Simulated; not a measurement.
# Se8Pb4, r2SCAN: a self-consistent calculation at fixed positions

Program: an electronic-structure code (development build), plane waves with its own PAW datasets. The cell is a known structure type with other elements put in, at an estimated volume. It was generated, and needn't be a real material.

## Input

Lengths are in Å, energies in eV and positions fractional. Keys for the starting density, mixing and convergence are left out.

```yaml
crystal:
  lattice:
    - [7.200305, 0.0, 0.0]
    - [-1.821793, 6.832401, 0.0]
    - [-0.228419, -3.66161, 6.186095]
  atoms:
    - { symbol: Se, position: [0.7089, 0.4893, 0.1221] }
    - { symbol: Se, position: [0.2911, 0.5107, 0.8779] }
    - { symbol: Se, position: [0.2228, 0.4875, 0.36] }
    - { symbol: Se, position: [0.7772, 0.5125, 0.64] }
    - { symbol: Pb, position: [0.4937, 0.3038, 0.302] }
    - { symbol: Pb, position: [0.5063, 0.6962, 0.698] }
    - { symbol: Se, position: [0.222, 0.983, 0.362] }
    - { symbol: Se, position: [0.778, 0.017, 0.638] }
    - { symbol: Pb, position: [0.4943, 0.7474, 0.3027] }
    - { symbol: Pb, position: [0.5057, 0.2526, 0.6973] }
    - { symbol: Se, position: [0.7089, 0.9893, 0.1221] }
    - { symbol: Se, position: [0.2911, 0.0107, 0.8779] }
kpoints:
  mp_grid: { grid: [3, 3, 3], shift: [0.5, 0.0, 0.0] }
magnetization:
  spin_polarized: false
scf:
  occupations: { method: fermi_dirac, width: 0.0228 }
  lower_state_search: "off"
hamiltonian:
  pseudopotentials: { kind: paw }
  xc: r2scan
basis:
  ecutwfc: 500
```

## Result

- Free energy: -91501.9554 eV per cell, -7625.1629 eV per atom (its zero depends on the PAW datasets)
- Energy extrapolated to zero smearing: -91501.9473 eV per cell
- Valence electrons: 184
- k-points at the start of the run: 14
- Spin: not polarised

Electrons near each atom are the smooth valence density's integral over a sphere (radii in Å: Se 1.40, Pb 1.40). The spheres may overlap, only waves up to 11 Å⁻¹ are summed, and the values aren't ionic charges.

| Atom | Electrons |
|---|---|
| Se 1 | 15.13 |
| Se 2 | 15.13 |
| Se 3 | 15.16 |
| Se 4 | 15.16 |
| Pb 5 | 12.32 |
| Pb 6 | 12.32 |
| Se 7 | 14.99 |
| Se 8 | 14.99 |
| Pb 9 | 12.26 |
| Pb 10 | 12.26 |
| Se 11 | 14.96 |
| Se 12 | 14.96 |

Long-wave Fourier components of the smooth valence density, as its integral over the cell times exp(-iG·r), in electrons:

| h k l | d, Å | Re | Im |
|---|---|---|---|
| 1 0 0 | 6.837 | -53.0 | 0.00 |
| 0 0 1 | 6.186 | -10.5 | 0.00 |
| 0 1 -1 | 6.080 | 0.56 | 0.00 |
| 0 1 0 | 5.880 | -7.82 | 0.00 |
| 1 -1 0 | 5.361 | 7.13 | 0.00 |
| 1 0 -1 | 5.078 | 3.61 | 0.00 |
| 1 -1 1 | 4.899 | -0.46 | 0.00 |
| 1 1 -1 | 4.255 | -2.39 | 0.00 |
| 1 0 1 | 4.216 | -8.21 | 0.00 |
| 1 1 0 | 3.897 | 7.28 | 0.00 |
| 0 1 -2 | 3.594 | 6.88 | 0.00 |
| 1 -1 -1 | 3.531 | -2.86 | 0.00 |
| 0 1 1 | 3.470 | 3.11 | 0.00 |
| 2 -1 0 | 3.462 | -6.03 | 0.00 |

This state isn't known to be the ground state.
